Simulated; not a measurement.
# F6Mg2Co, r2SCAN: a self-consistent calculation at fixed positions

Program: an electronic-structure code (development build), plane waves with its own PAW datasets. The cell is a known structure type with other elements put in, at an estimated volume. It was generated, and needn't be a real material.

## Input

Lengths are in Å, energies in eV and positions fractional. Keys for the starting density, mixing and convergence are left out.

```yaml
crystal:
  lattice:
    - [0.0, 3.641453, 3.641453]
    - [3.641453, 0.0, 3.641453]
    - [3.641453, 3.641453, 0.0]
  atoms:
    - { symbol: F, position: [0.805, 0.195, 0.195] }
    - { symbol: F, position: [0.195, 0.805, 0.195] }
    - { symbol: F, position: [0.195, 0.805, 0.805] }
    - { symbol: F, position: [0.805, 0.195, 0.805] }
    - { symbol: F, position: [0.195, 0.195, 0.805] }
    - { symbol: F, position: [0.805, 0.805, 0.195] }
    - { symbol: Mg, position: [0.25, 0.25, 0.25] }
    - { symbol: Mg, position: [0.75, 0.75, 0.75] }
    - { symbol: Co, position: [0.0, 0.0, 0.0] }
kpoints:
  mp_grid: { grid: [4, 4, 4], shift: [0.0, 0.0, 0.0] }
magnetization:
  spin_polarized: false
scf:
  occupations: { method: gaussian, width: 0.0139 }
  lower_state_search: "off"
hamiltonian:
  pseudopotentials: { kind: paw }
  xc: r2scan
basis:
  ecutwfc: 500
```

## Result

- Free energy: -13822.9614 eV per cell, -1535.8846 eV per atom (its zero depends on the PAW datasets)
- Energy extrapolated to zero smearing: -13822.9603 eV per cell
- Valence electrons: 79
- k-points at the start of the run: 8
- Spin: not polarised

Electrons near each atom are the smooth valence density's integral over a sphere (radii in Å: F 0.96, Mg 1.40, Co 1.39). The spheres may overlap, only waves up to 11 Å⁻¹ are summed, and the values aren't ionic charges.

| Atom | Electrons |
|---|---|
| F 1 | 7.32 |
| F 2 | 7.32 |
| F 3 | 7.32 |
| F 4 | 7.32 |
| F 5 | 7.32 |
| F 6 | 7.32 |
| Mg 7 | 8.63 |
| Mg 8 | 8.63 |
| Co 9 | 31.40 |

Long-wave Fourier components of the smooth valence density, as its integral over the cell times exp(-iG·r), in electrons:

| h k l | d, Å | Re | Im |
|---|---|---|---|
| 0 0 1 | 4.205 | 26.7 | 0.00 |
| 0 1 0 | 4.205 | 26.7 | 0.00 |
| 1 0 0 | 4.205 | 26.7 | 0.00 |
| 1 1 1 | 4.205 | 26.7 | 0.00 |
| 0 1 1 | 3.642 | 13.1 | 0.00 |
| 1 0 1 | 3.642 | 13.1 | 0.00 |
| 1 1 0 | 3.642 | 13.1 | 0.00 |
| 0 1 -1 | 2.575 | 19.1 | 0.00 |
| 1 0 -1 | 2.575 | 19.1 | 0.00 |
| 1 1 2 | 2.575 | 19.1 | 0.00 |
| 1 2 1 | 2.575 | 19.1 | 0.00 |
| 1 -1 0 | 2.575 | 19.1 | 0.00 |
| 2 1 1 | 2.575 | 19.1 | 0.00 |
| 0 1 2 | 2.196 | 8.77 | 0.00 |

This state isn't known to be the ground state.
